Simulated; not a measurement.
# W2BiCuO8, a composed functional: a self-consistent calculation at fixed positions

Program: an electronic-structure code (development build), plane waves with its own PAW datasets. The cell is strained, with displaced atoms. It was generated, and needn't be a real material.

## Input

Lengths are in Å, energies in eV and positions fractional. Keys for the starting density, mixing and convergence are left out.

```yaml
crystal:
  lattice:
    - [6.409762, 0.117706, -0.015199]
    - [-2.114398, 5.741176, 0.040277]
    - [-0.223485, -2.101326, 4.619129]
  atoms:
    - { symbol: W, position: [0.035869, 0.653889, 0.43056] }
    - { symbol: W, position: [0.413258, 0.595387, 0.954582] }
    - { symbol: Bi, position: [0.671687, 0.081983, 0.663611] }
    - { symbol: Cu, position: [0.228462, 0.140048, 0.173118] }
    - { symbol: O, position: [0.163901, 0.789637, 0.194566] }
    - { symbol: O, position: [0.922595, 0.86606, 0.628579] }
    - { symbol: O, position: [0.799758, 0.379161, 0.11472] }
    - { symbol: O, position: [0.195189, 0.389204, 0.112745] }
    - { symbol: O, position: [0.493393, 0.370825, 0.705451] }
    - { symbol: O, position: [0.696197, 0.801639, 0.060138] }
    - { symbol: O, position: [0.078063, 0.408226, 0.617854] }
    - { symbol: O, position: [0.357067, 0.772876, 0.665548] }
kpoints:
  mp_grid: { grid: [3, 4, 4], shift: [0.5, 0.5, 0.0] }
magnetization:
  spin_polarized: false
scf:
  occupations: { method: fermi_dirac }
  lower_state_search: "off"
hamiltonian:
  pseudopotentials: { kind: paw }
  xc: { exchange: { pbe: 0.3, rpbe: 0.7 }, correlation: pbesol }
basis:
  ecutwfc: 420
```

## Result

- Free energy: -44431.8544 eV per cell, -3702.6545 eV per atom (its zero depends on the PAW datasets)
- Energy extrapolated to zero smearing: -44431.8519 eV per cell
- Valence electrons: 110
- k-points at the start of the run: 24
- Spin: not polarised

Electrons near each atom are the smooth valence density's integral over a sphere (radii in Å: W 1.40, Bi 1.40, Cu 1.40, O 0.95). The spheres may overlap, only waves up to 11 Å⁻¹ are summed, and the values aren't ionic charges.

| Atom | Electrons |
|---|---|
| W 1 | 13.49 |
| W 2 | 13.39 |
| Bi 3 | 12.53 |
| Cu 4 | 18.78 |
| O 5 | 5.79 |
| O 6 | 5.81 |
| O 7 | 5.65 |
| O 8 | 5.77 |
| O 9 | 5.80 |
| O 10 | 5.73 |
| O 11 | 5.57 |
| O 12 | 5.68 |

Long-wave Fourier components of the smooth valence density, as the integral over the cell of the density times exp(-iG·r), in electrons:

| h k l | d, Å | Re | Im |
|---|---|---|---|
| 1 0 0 | 5.935 | 3.59 | -19.1 |
| 0 1 0 | 5.277 | -3.21 | 1.66 |
| 1 -1 0 | 4.977 | 0.81 | 3.43 |
| 0 0 1 | 4.631 | 5.78 | -3.70 |
| 0 1 -1 | 4.510 | -0.49 | -4.98 |
| 1 0 -1 | 4.063 | 5.89 | 8.01 |
| 1 -1 1 | 3.833 | 2.24 | -2.38 |
| 1 1 -1 | 3.389 | 18.7 | -35.1 |
| 1 1 0 | 3.367 | -4.64 | 8.16 |
| 1 0 1 | 3.344 | -30.1 | -23.8 |
| 2 -1 0 | 3.137 | -9.79 | -23.9 |
| 1 -1 -1 | 3.072 | 32.9 | 15.0 |
| 2 0 0 | 2.968 | -12.8 | -9.36 |
| 0 1 1 | 2.937 | -8.38 | -7.91 |

This state isn't known to be the ground state.
